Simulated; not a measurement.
# S4Nb2Sn2, PBEsol: a self-consistent calculation at fixed positions

Program: an electronic-structure code (development build), plane waves with its own PAW datasets. The cell is strained, with displaced atoms. It was generated, and needn't be a real material.

## Input

Lengths are in Å, energies in eV and positions fractional. Keys for the starting density, mixing and convergence are left out.

```yaml
crystal:
  lattice:
    - [3.322883, -0.052777, 0.065918]
    - [-1.707148, 2.852389, -0.011133]
    - [0.344465, 0.131699, 17.230496]
  atoms:
    - { symbol: S, position: [0.984521, 0.848209, 0.159123] }
    - { symbol: S, position: [0.985925, 0.964286, 0.660751] }
    - { symbol: S, position: [0.992933, 0.952085, 0.338118] }
    - { symbol: S, position: [0.98698, 0.945367, 0.825117] }
    - { symbol: Nb, position: [0.320286, 0.616671, 0.240428] }
    - { symbol: Nb, position: [0.610499, 0.336501, 0.739176] }
    - { symbol: Sn, position: [0.057685, 0.007794, 0.993763] }
    - { symbol: Sn, position: [0.012254, 0.024402, 0.501053] }
kpoints:
  mp_grid: { grid: [6, 6, 1], shift: [0.5, 0.0, 0.0] }
magnetization:
  spin_polarized: false
scf:
  occupations: { method: fermi_dirac }
  lower_state_search: "off"
hamiltonian:
  pseudopotentials: { kind: paw }
  xc: pbesol
basis:
  ecutwfc: 420
```

## Result

- Free energy: -24435.6435 eV per cell, -3054.4554 eV per atom (its zero depends on the PAW datasets)
- Energy extrapolated to zero smearing: -24435.5980 eV per cell
- Valence electrons: 78
- k-points at the start of the run: 18
- Spin: not polarised

Electrons near each atom are the smooth valence density's integral over a sphere (radii in Å: S 1.32, Nb 1.40, Sn 1.40). The spheres may overlap, only waves up to 11 Å⁻¹ are summed, and the values aren't ionic charges.

| Atom | Electrons |
|---|---|
| S 1 | 5.70 |
| S 2 | 5.79 |
| S 3 | 5.39 |
| S 4 | 5.63 |
| Nb 5 | 11.72 |
| Nb 6 | 12.04 |
| Sn 7 | 12.09 |
| Sn 8 | 12.11 |

Long-wave Fourier components of the smooth valence density, as the integral over the cell of the density times exp(-iG·r), in electrons:

| h k l | d, Å | Re | Im |
|---|---|---|---|
| 0 0 1 | 17.219 | -0.48 | 0.89 |
| 0 0 2 | 8.609 | -8.05 | -2.75 |
| 0 0 3 | 5.739 | 0.24 | 0.32 |
| 0 0 4 | 4.305 | 29.7 | 5.15 |
| 0 0 5 | 3.444 | 0.46 | 2.77 |
| 1 -1 0 | 2.904 | 21.3 | -5.56 |
| 1 -1 1 | 2.876 | 10.5 | -0.90 |
| 0 0 6 | 2.870 | 13.0 | -1.83 |
| 1 -1 -1 | 2.851 | -12.3 | -4.95 |
| 0 1 0 | 2.825 | 15.3 | 1.21 |
| 1 0 0 | 2.822 | 16.5 | -4.23 |
| 1 0 1 | 2.804 | -10.1 | -4.37 |
| 0 1 1 | 2.795 | 9.94 | 4.77 |
| 0 1 -1 | 2.780 | -11.1 | -0.46 |

This state isn't known to be the ground state.
